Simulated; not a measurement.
# HRb2Cl6, r2SCAN: a self-consistent calculation at fixed positions

Program: an electronic-structure code (development build), plane waves with its own PAW datasets. The cell is a known structure type with other elements put in, then strained and with its atoms displaced. It was generated, and needn't be a real material.

## Input

Lengths are in Å, energies in eV and positions fractional. Keys for the starting density, mixing and convergence are left out.

```yaml
crystal:
  lattice:
    - [-0.001467, 4.926203, 4.917519]
    - [4.924827, 0.002349, 4.913703]
    - [4.930285, 4.927845, -0.003109]
  atoms:
    - { symbol: H, position: [0.000735, 0.999467, 0.982384] }
    - { symbol: Rb, position: [0.274056, 0.219268, 0.245053] }
    - { symbol: Rb, position: [0.754843, 0.747973, 0.796666] }
    - { symbol: Cl, position: [0.265655, 0.78918, 0.758863] }
    - { symbol: Cl, position: [0.788669, 0.261399, 0.729468] }
    - { symbol: Cl, position: [0.763531, 0.210736, 0.245224] }
    - { symbol: Cl, position: [0.226726, 0.824249, 0.190594] }
    - { symbol: Cl, position: [0.794621, 0.786998, 0.190414] }
    - { symbol: Cl, position: [0.255539, 0.270058, 0.754954] }
kpoints:
  mp_grid: { grid: [3, 3, 3], shift: [0.5, 0.0, 0.0] }
magnetization:
  spin_polarized: false
scf:
  occupations: { method: fermi_dirac }
  lower_state_search: "off"
hamiltonian:
  pseudopotentials: { kind: paw }
  xc: r2scan
basis:
  ecutwfc: 500
```

## Result

- Free energy: -13078.3699 eV per cell, -1453.1522 eV per atom (its zero depends on the PAW datasets)
- Energy extrapolated to zero smearing: -13078.1068 eV per cell
- Valence electrons: 61
- k-points at the start of the run: 14
- Spin: not polarised

Electrons near each atom are the smooth valence density's integral over a sphere (radii in Å: H 0.66, Rb 1.40, Cl 1.28). The spheres may overlap, only waves up to 11 Å⁻¹ are summed, and the values aren't ionic charges.

| Atom | Electrons |
|---|---|
| H 1 | 0.34 |
| Rb 2 | 7.46 |
| Rb 3 | 7.46 |
| Cl 4 | 6.03 |
| Cl 5 | 6.02 |
| Cl 6 | 6.01 |
| Cl 7 | 6.03 |
| Cl 8 | 6.06 |
| Cl 9 | 6.01 |

Long-wave Fourier components of the smooth valence density, as its integral over the cell times exp(-iG·r), in electrons:

| h k l | d, Å | Re | Im |
|---|---|---|---|
| 0 0 1 | 5.689 | 7.08 | 0.59 |
| 1 0 0 | 5.687 | 3.45 | -0.22 |
| 1 1 1 | 5.685 | 2.52 | 0.05 |
| 0 1 0 | 5.681 | 7.58 | -0.62 |
| 0 1 1 | 4.928 | -0.56 | 0.29 |
| 1 0 1 | 4.926 | -0.24 | -0.15 |
| 1 1 0 | 4.917 | -1.47 | -0.97 |
| 1 1 2 | 3.485 | 1.79 | -2.66 |
| 1 0 -1 | 3.483 | 2.29 | 1.10 |
| 1 -1 0 | 3.483 | 2.78 | -2.64 |
| 2 1 1 | 3.480 | 2.12 | 0.06 |
| 0 1 -1 | 3.480 | 3.76 | 9.06 |
| 1 2 1 | 3.478 | 2.83 | 0.77 |
| 0 1 2 | 2.973 | -2.45 | 1.07 |

This state isn't known to be the ground state.
